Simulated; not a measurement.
# SnTl2Br6Cl, a composed functional: a self-consistent calculation at fixed positions

Program: an electronic-structure code (development build), plane waves with its own PAW datasets. The cell is a crystal's, with a point defect. It was generated, and needn't be a real material.

## Input

Lengths are in Å, energies in eV and positions fractional. Keys for the starting density, mixing and convergence are left out.

```yaml
crystal:
  lattice:
    - [0.001701, 5.420527, 5.42181]
    - [5.424131, 0.000771, 5.422741]
    - [5.421466, 5.418792, 0.003436]
  atoms:
    - { symbol: Sn, position: [0.005567, 0.036085, 0.993638] }
    - { symbol: Tl, position: [0.291494, 0.234748, 0.235257] }
    - { symbol: Tl, position: [0.78239, 0.759606, 0.710873] }
    - { symbol: Br, position: [0.759053, 0.257489, 0.228524] }
    - { symbol: Br, position: [0.232598, 0.802189, 0.207871] }
    - { symbol: Br, position: [0.247222, 0.747265, 0.734664] }
    - { symbol: Br, position: [0.75395, 0.272634, 0.771282] }
    - { symbol: Br, position: [0.255658, 0.260763, 0.711062] }
    - { symbol: Br, position: [0.793496, 0.748591, 0.218794] }
    - { symbol: Cl, position: [0.978722, 0.007761, 0.477505] }
kpoints:
  mp_grid: { grid: [3, 3, 3], shift: [0.0, 0.0, 0.0] }
magnetization:
  spin_polarized: false
scf:
  occupations: { method: fermi_dirac, width: 0.0104 }
  lower_state_search: "off"
hamiltonian:
  pseudopotentials: { kind: paw }
  xc:
    exchange: { pbe: { weight: 1.0, kappa: 0.452, mu: 0.2702 } }
    correlation: pbesol
basis:
  ecutwfc: 420
```

## Result

- Free energy: -46998.0081 eV per cell, -4699.8008 eV per atom (its zero depends on the PAW datasets)
- Energy extrapolated to zero smearing: -46998.0070 eV per cell
- Valence electrons: 89
- k-points at the start of the run: 14
- Spin: not polarised

Electrons near each atom are the smooth valence density's integral over a sphere (radii in Å: Sn 1.40, Tl 1.40, Br 1.40, Cl 1.28). The spheres may overlap, only waves up to 11 Å⁻¹ are summed, and the values aren't ionic charges.

| Atom | Electrons |
|---|---|
| Sn 1 | 12.31 |
| Tl 2 | 11.08 |
| Tl 3 | 11.21 |
| Br 4 | 6.10 |
| Br 5 | 6.17 |
| Br 6 | 5.95 |
| Br 7 | 6.04 |
| Br 8 | 6.04 |
| Br 9 | 6.01 |
| Cl 10 | 6.32 |

Long-wave Fourier components of the smooth valence density, as its integral over the cell times exp(-iG·r), in electrons:

| h k l | d, Å | Re | Im |
|---|---|---|---|
| 1 1 1 | 6.261 | 9.02 | -4.08 |
| 0 1 0 | 6.260 | 19.4 | -2.98 |
| 1 0 0 | 6.259 | 19.7 | 0.39 |
| 0 0 1 | 6.256 | 6.59 | -0.37 |
| 0 1 1 | 5.422 | -4.45 | -7.29 |
| 1 1 0 | 5.421 | 6.95 | 1.43 |
| 1 0 1 | 5.419 | -3.67 | 0.42 |
| 1 2 1 | 3.835 | 12.4 | -8.84 |
| 2 1 1 | 3.833 | 13.6 | -6.56 |
| 1 -1 0 | 3.833 | 22.4 | -4.67 |
| 1 1 2 | 3.833 | 22.9 | 2.85 |
| 1 0 -1 | 3.832 | 13.0 | -3.40 |
| 0 1 -1 | 3.832 | 14.0 | -0.87 |
| 0 2 1 | 3.270 | 2.75 | -3.89 |

This state isn't known to be the ground state.
